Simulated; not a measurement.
# LuLi, PBE: a self-consistent calculation at fixed positions

Program: an electronic-structure code (development build), plane waves with its own PAW datasets. The cell is a crystal's, with a point defect. It was generated, and needn't be a real material.

## Input

Lengths are in Å, energies in eV and positions fractional. Keys for the starting density, mixing and convergence are left out.

```yaml
crystal:
  lattice:
    - [0.039317, 2.583945, 2.587045]
    - [2.585049, 0.038539, 2.587823]
    - [2.612469, 2.612142, 0.01112]
  atoms:
    - { symbol: Lu, position: [0.019383, 0.995126, 0.008459] }
    - { symbol: Li, position: [0.475274, 0.504312, 0.524023] }
kpoints:
  mp_grid: { grid: [6, 6, 6], shift: [0.0, 0.0, 0.0] }
magnetization:
  spin_polarized: false
scf:
  occupations: { method: fermi_dirac }
  lower_state_search: "off"
hamiltonian:
  pseudopotentials: { kind: paw }
  xc: pbe
basis:
  ecutwfc: 420
```

## Result

- Free energy: -14935.1122 eV per cell, -7467.5561 eV per atom (its zero depends on the PAW datasets)
- Energy extrapolated to zero smearing: -14935.0642 eV per cell
- Valence electrons: 28
- k-points at the start of the run: 112
- Spin: not polarised

Electrons near each atom are the smooth valence density's integral over a sphere (radii in Å: Lu 1.40, Li 1.40). The spheres may overlap, only waves up to 11 Å⁻¹ are summed, and the values aren't ionic charges.

| Atom | Electrons |
|---|---|
| Lu 1 | 22.99 |
| Li 2 | 3.30 |

Long-wave Fourier components of the smooth valence density, as its integral over the cell times exp(-iG·r), in electrons:

| h k l | d, Å | Re | Im |
|---|---|---|---|
| 1 1 1 | 3.013 | 15.2 | -2.43 |
| 0 0 1 | 2.996 | 15.3 | -0.64 |
| 0 1 0 | 2.954 | 15.2 | 0.57 |
| 1 0 0 | 2.953 | 15.1 | -2.33 |
| 1 1 0 | 2.582 | 17.1 | -1.21 |
| 0 1 1 | 2.578 | 17.1 | -0.63 |
| 1 0 1 | 2.578 | 16.9 | -2.69 |
| 1 1 2 | 1.847 | 12.7 | -2.52 |
| 1 2 1 | 1.829 | 12.8 | -1.37 |
| 2 1 1 | 1.828 | 12.4 | -2.84 |
| 0 1 -1 | 1.821 | 12.7 | 1.12 |
| 1 0 -1 | 1.820 | 12.7 | -0.37 |
| 1 -1 0 | 1.800 | 12.5 | -1.46 |
| 1 2 2 | 1.569 | 7.84 | -1.28 |

This state isn't known to be the ground state.
